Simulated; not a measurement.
# Pr4Ni4Sn4, PBE: a self-consistent calculation at fixed positions

Program: an electronic-structure code (development build), plane waves with its own PAW datasets. The cell is a known structure type with other elements put in, then strained and with its atoms displaced. It was generated, and needn't be a real material.

## Input

Lengths are in Å, energies in eV and positions fractional. Keys for the starting density, mixing and convergence are left out.

```yaml
crystal:
  lattice:
    - [7.503418, 0.103281, 0.060358]
    - [0.064663, 4.571097, -0.00777]
    - [0.064428, -0.013248, 7.925224]
  atoms:
    - { symbol: Pr, position: [0.973889, 0.276885, 0.697048] }
    - { symbol: Pr, position: [0.548327, 0.741724, 0.191794] }
    - { symbol: Pr, position: [0.457285, 0.243972, 0.766143] }
    - { symbol: Pr, position: [0.023056, 0.77858, 0.260211] }
    - { symbol: Ni, position: [0.207107, 0.246624, 0.102822] }
    - { symbol: Ni, position: [0.302513, 0.75517, 0.590852] }
    - { symbol: Ni, position: [0.701006, 0.202115, 0.406602] }
    - { symbol: Ni, position: [0.825889, 0.756024, 0.887036] }
    - { symbol: Sn, position: [0.291062, 0.297621, 0.427132] }
    - { symbol: Sn, position: [0.245361, 0.764479, 0.956835] }
    - { symbol: Sn, position: [0.767427, 0.205187, 0.086657] }
    - { symbol: Sn, position: [0.714186, 0.74396, 0.546122] }
kpoints:
  mp_grid: { grid: [3, 4, 3], shift: [0.5, 0.5, 0.0] }
magnetization:
  spin_polarized: false
scf:
  occupations: { method: fermi_dirac }
  lower_state_search: "off"
hamiltonian:
  pseudopotentials: { kind: paw }
  xc: pbe
basis:
  ecutwfc: 420
```

## Result

- Free energy: -75196.7332 eV per cell, -6266.3944 eV per atom (its zero depends on the PAW datasets)
- Energy extrapolated to zero smearing: -75195.8839 eV per cell
- Valence electrons: 180
- k-points at the start of the run: 18
- Spin: not polarised

Electrons near each atom are the smooth valence density's integral over a sphere (radii in Å: Pr 1.40, Ni 1.38, Sn 1.40). The spheres may overlap, only waves up to 11 Å⁻¹ are summed, and the values aren't ionic charges.

| Atom | Electrons |
|---|---|
| Pr 1 | 10.40 |
| Pr 2 | 10.53 |
| Pr 3 | 10.44 |
| Pr 4 | 10.47 |
| Ni 5 | 17.55 |
| Ni 6 | 17.48 |
| Ni 7 | 17.66 |
| Ni 8 | 17.39 |
| Sn 9 | 12.45 |
| Sn 10 | 12.52 |
| Sn 11 | 12.50 |
| Sn 12 | 12.47 |

Long-wave Fourier components of the smooth valence density, as its integral over the cell times exp(-iG·r), in electrons:

| h k l | d, Å | Re | Im |
|---|---|---|---|
| 0 0 1 | 7.924 | -1.69 | -4.50 |
| 1 0 0 | 7.500 | -1.99 | -0.56 |
| 1 0 1 | 5.492 | 17.7 | -2.33 |
| 1 0 -1 | 5.404 | 15.1 | -4.21 |
| 0 1 0 | 4.570 | 6.53 | 1.59 |
| 0 1 -1 | 3.965 | 23.6 | 7.13 |
| 0 0 2 | 3.962 | 19.4 | -8.16 |
| 0 1 1 | 3.952 | -17.6 | -0.95 |
| 1 1 0 | 3.952 | -1.26 | 9.75 |
| 1 -1 0 | 3.855 | 1.55 | 5.74 |
| 2 0 0 | 3.750 | -55.6 | 7.02 |
| 1 1 1 | 3.544 | -6.43 | -4.84 |
| 1 1 -1 | 3.529 | -15.2 | 1.44 |
| 1 0 2 | 3.527 | -29.1 | -2.17 |

This state isn't known to be the ground state.
